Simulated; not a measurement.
# Zn4Pd2O8, PBE: a self-consistent calculation at fixed positions

Program: an electronic-structure code (development build), plane waves with its own PAW datasets. The cell is strained, with displaced atoms. It was generated, and needn't be a real material.

## Input

Lengths are in Å, energies in eV and positions fractional. Keys for the starting density, mixing and convergence are left out.

```yaml
crystal:
  lattice:
    - [0.002658, 4.280571, 4.14087]
    - [4.257948, -0.001282, 4.14481]
    - [4.359295, 4.385858, -0.102629]
  atoms:
    - { symbol: Zn, position: [0.519498, 0.50095, 0.472914] }
    - { symbol: Zn, position: [0.976657, 0.495462, 0.553749] }
    - { symbol: Zn, position: [0.514736, 0.49814, 0.009089] }
    - { symbol: Zn, position: [0.537151, 0.008132, 0.463874] }
    - { symbol: Pd, position: [0.909913, 0.862342, 0.891994] }
    - { symbol: Pd, position: [0.134965, 0.09666, 0.148541] }
    - { symbol: O, position: [0.263043, 0.271362, 0.242794] }
    - { symbol: O, position: [0.253002, 0.760042, 0.71371] }
    - { symbol: O, position: [0.267588, 0.26769, 0.753148] }
    - { symbol: O, position: [0.776874, 0.257364, 0.756786] }
    - { symbol: O, position: [0.728195, 0.29648, 0.263202] }
    - { symbol: O, position: [0.778558, 0.738992, 0.753745] }
    - { symbol: O, position: [0.232549, 0.76093, 0.248854] }
    - { symbol: O, position: [0.731524, 0.759987, 0.278954] }
kpoints:
  mp_grid: { grid: [4, 4, 4], shift: [0.5, 0.5, 0.0] }
magnetization:
  spin_polarized: false
scf:
  occupations: { method: fermi_dirac }
  lower_state_search: "off"
hamiltonian:
  pseudopotentials: { kind: paw }
  xc: pbe
basis:
  ecutwfc: 420
```

## Result

- Free energy: -31747.6337 eV per cell, -2267.6881 eV per atom (its zero depends on the PAW datasets)
- Energy extrapolated to zero smearing: -31747.5082 eV per cell
- Valence electrons: 132
- k-points at the start of the run: 32
- Spin: not polarised

Electrons near each atom are the smooth valence density's integral over a sphere (radii in Å: Zn 1.40, Pd 1.40, O 0.95). The spheres may overlap, only waves up to 11 Å⁻¹ are summed, and the values aren't ionic charges.

| Atom | Electrons |
|---|---|
| Zn 1 | 12.02 |
| Zn 2 | 11.91 |
| Zn 3 | 11.54 |
| Zn 4 | 11.63 |
| Pd 5 | 18.11 |
| Pd 6 | 18.21 |
| O 7 | 5.61 |
| O 8 | 5.71 |
| O 9 | 5.58 |
| O 10 | 5.67 |
| O 11 | 5.74 |
| O 12 | 5.66 |
| O 13 | 5.84 |
| O 14 | 5.70 |

Long-wave Fourier components of the smooth valence density, as its integral over the cell times exp(-iG·r), in electrons:

| h k l | d, Å | Re | Im |
|---|---|---|---|
| 0 0 1 | 5.058 | -0.87 | -3.82 |
| 0 1 0 | 4.902 | -0.99 | 2.07 |
| 1 1 1 | 4.897 | 0.83 | -1.44 |
| 1 0 0 | 4.896 | 2.23 | 2.79 |
| 1 0 1 | 4.332 | 1.96 | 5.37 |
| 0 1 1 | 4.306 | 0.59 | -4.07 |
| 1 1 0 | 4.192 | 3.93 | -0.60 |
| 1 1 2 | 3.091 | -21.1 | 5.91 |
| 0 1 -1 | 3.050 | 21.5 | 6.76 |
| 1 0 -1 | 3.038 | 22.9 | -12.3 |
| 1 -1 0 | 3.018 | 22.5 | -9.88 |
| 2 1 1 | 2.976 | -20.4 | 10.1 |
| 1 2 1 | 2.970 | -21.7 | 2.98 |
| 1 0 2 | 2.644 | -33.8 | -0.54 |

This state isn't known to be the ground state.
